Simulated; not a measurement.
# K2NiO2, PBE: a self-consistent calculation at fixed positions

Program: an electronic-structure code (development build), plane waves with its own PAW datasets. The cell matches entry 1530497 of the Crystallography Open Database, at 0.978 times its volume per atom.

## Input

Lengths are in Å, energies in eV and positions fractional. Keys for the starting density, mixing and convergence are left out.

```yaml
crystal:
  lattice:
    - [0.0, 3.923811, 0.0]
    - [3.923811, 0.0, 0.0]
    - [1.961905, 1.961905, -6.372123]
  atoms:
    - { symbol: K, position: [0.6574, 0.6574, 0.6852] }
    - { symbol: K, position: [0.3426, 0.3426, 0.3148] }
    - { symbol: Ni, position: [0.0, 0.0, 0.0] }
    - { symbol: O, position: [0.8686, 0.8686, 0.2628] }
    - { symbol: O, position: [0.1314, 0.1314, 0.7372] }
kpoints:
  mp_grid: { grid: [5, 5, 3], shift: [0.0, 0.0, 0.5] }
magnetization:
  spin_polarized: false
scf:
  occupations: { method: fermi_dirac }
  lower_state_search: "off"
hamiltonian:
  pseudopotentials: { kind: paw }
  xc: pbe
basis:
  ecutwfc: 420
```

## Result

- Free energy: -10050.4950 eV per cell, -2010.0990 eV per atom (its zero depends on the PAW datasets)
- Energy extrapolated to zero smearing: -10050.3693 eV per cell
- Valence electrons: 48
- k-points at the start of the run: 24
- Spin: not polarised

Electrons near each atom are the smooth valence density's integral over a sphere (radii in Å: K 1.40, Ni 1.38, O 0.95). The spheres may overlap, only waves up to 11 Å⁻¹ are summed, and the values aren't ionic charges.

| Atom | Electrons |
|---|---|
| K 1 | 7.88 |
| K 2 | 7.88 |
| Ni 3 | 18.80 |
| O 4 | 5.66 |
| O 5 | 5.66 |

Long-wave Fourier components of the smooth valence density, as its integral over the cell times exp(-iG·r), in electrons:

| h k l | d, Å | Re | Im |
|---|---|---|---|
| 0 0 1 | 6.372 | 9.79 | 0.00 |
| 0 1 0 | 3.750 | 15.1 | 0.00 |
| 0 1 1 | 3.750 | 15.1 | 0.00 |
| 1 0 0 | 3.750 | 15.1 | 0.00 |
| 1 0 1 | 3.750 | 15.1 | 0.00 |
| 0 0 2 | 3.186 | -2.70 | 0.00 |
| 0 1 2 | 2.882 | 15.9 | 0.00 |
| 0 1 -1 | 2.882 | 15.9 | 0.00 |
| 1 0 2 | 2.882 | 15.9 | 0.00 |
| 1 0 -1 | 2.882 | 15.9 | 0.00 |
| 1 -1 0 | 2.775 | 30.8 | 0.00 |
| 1 1 1 | 2.775 | 30.8 | 0.00 |
| 1 -1 1 | 2.544 | 8.19 | 0.00 |
| 1 -1 -1 | 2.544 | 8.19 | 0.00 |

This state isn't known to be the ground state.
